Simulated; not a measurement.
# In2Pd2O6, a composed functional: a self-consistent calculation at fixed positions

Program: an electronic-structure code (development build), plane waves with its own PAW datasets. The cell is a known structure type with other elements put in, at an estimated volume. It was generated, and needn't be a real material.

## Input

Lengths are in Å, energies in eV and positions fractional. Keys for the starting density, mixing and convergence are left out.

```yaml
crystal:
  lattice:
    - [3.378519, 0.0, 0.0]
    - [-1.68926, 2.925887, 0.0]
    - [0.0, 0.0, 12.363532]
  atoms:
    - { symbol: In, position: [0.0, 0.0, 0.0] }
    - { symbol: In, position: [0.0, 0.0, 0.5] }
    - { symbol: Pd, position: [0.66667, 0.33333, 0.25] }
    - { symbol: Pd, position: [0.33333, 0.66667, 0.75] }
    - { symbol: O, position: [0.66667, 0.33333, 0.085] }
    - { symbol: O, position: [0.33333, 0.66667, 0.585] }
    - { symbol: O, position: [0.66667, 0.33333, 0.415] }
    - { symbol: O, position: [0.33333, 0.66667, 0.915] }
    - { symbol: O, position: [0.0, 0.0, 0.25] }
    - { symbol: O, position: [0.0, 0.0, 0.75] }
kpoints:
  mp_grid: { grid: [6, 6, 2], shift: [0.0, 0.0, 0.5] }
magnetization:
  spin_polarized: false
scf:
  occupations: { method: fermi_dirac, width: 0.0484 }
  lower_state_search: "off"
hamiltonian:
  pseudopotentials: { kind: paw }
  xc: { exchange: r2scan, correlation: pbe }
basis:
  ecutwfc: 500
```

## Result

- Free energy: -28600.3263 eV per cell, -2860.0326 eV per atom (its zero depends on the PAW datasets)
- Energy extrapolated to zero smearing: -28600.3085 eV per cell
- Valence electrons: 98
- k-points at the start of the run: 7
- Spin: not polarised

Electrons near each atom are the smooth valence density's integral over a sphere (radii in Å: In 1.40, Pd 1.40, O 0.95). The spheres may overlap, only waves up to 11 Å⁻¹ are summed, and the values aren't ionic charges.

| Atom | Electrons |
|---|---|
| In 1 | 11.46 |
| In 2 | 11.46 |
| Pd 3 | 17.80 |
| Pd 4 | 17.80 |
| O 5 | 5.72 |
| O 6 | 5.72 |
| O 7 | 5.72 |
| O 8 | 5.72 |
| O 9 | 5.75 |
| O 10 | 5.75 |

Long-wave Fourier components of the smooth valence density, as its integral over the cell times exp(-iG·r), in electrons:

| h k l | d, Å | Re | Im |
|---|---|---|---|
| 0 0 2 | 6.182 | -10.1 | 0.00 |
| 0 0 4 | 3.091 | 38.1 | 0.00 |
| 1 0 0 | 2.926 | 3.41 | 0.00 |
| 1 -1 0 | 2.926 | 3.41 | 0.00 |
| 0 1 0 | 2.926 | 3.41 | 0.00 |
| 1 0 1 | 2.847 | 26.8 | 0.00 |
| 1 0 -1 | 2.847 | -26.8 | 0.00 |
| 1 -1 1 | 2.847 | -26.8 | 0.00 |
| 1 -1 -1 | 2.847 | 26.8 | 0.00 |
| 0 1 1 | 2.847 | -26.8 | 0.00 |
| 0 1 -1 | 2.847 | 26.8 | 0.00 |
| 1 0 2 | 2.645 | 11.6 | 0.00 |
| 1 0 -2 | 2.645 | 11.6 | 0.00 |
| 1 -1 2 | 2.645 | 11.6 | 0.00 |

This state isn't known to be the ground state.
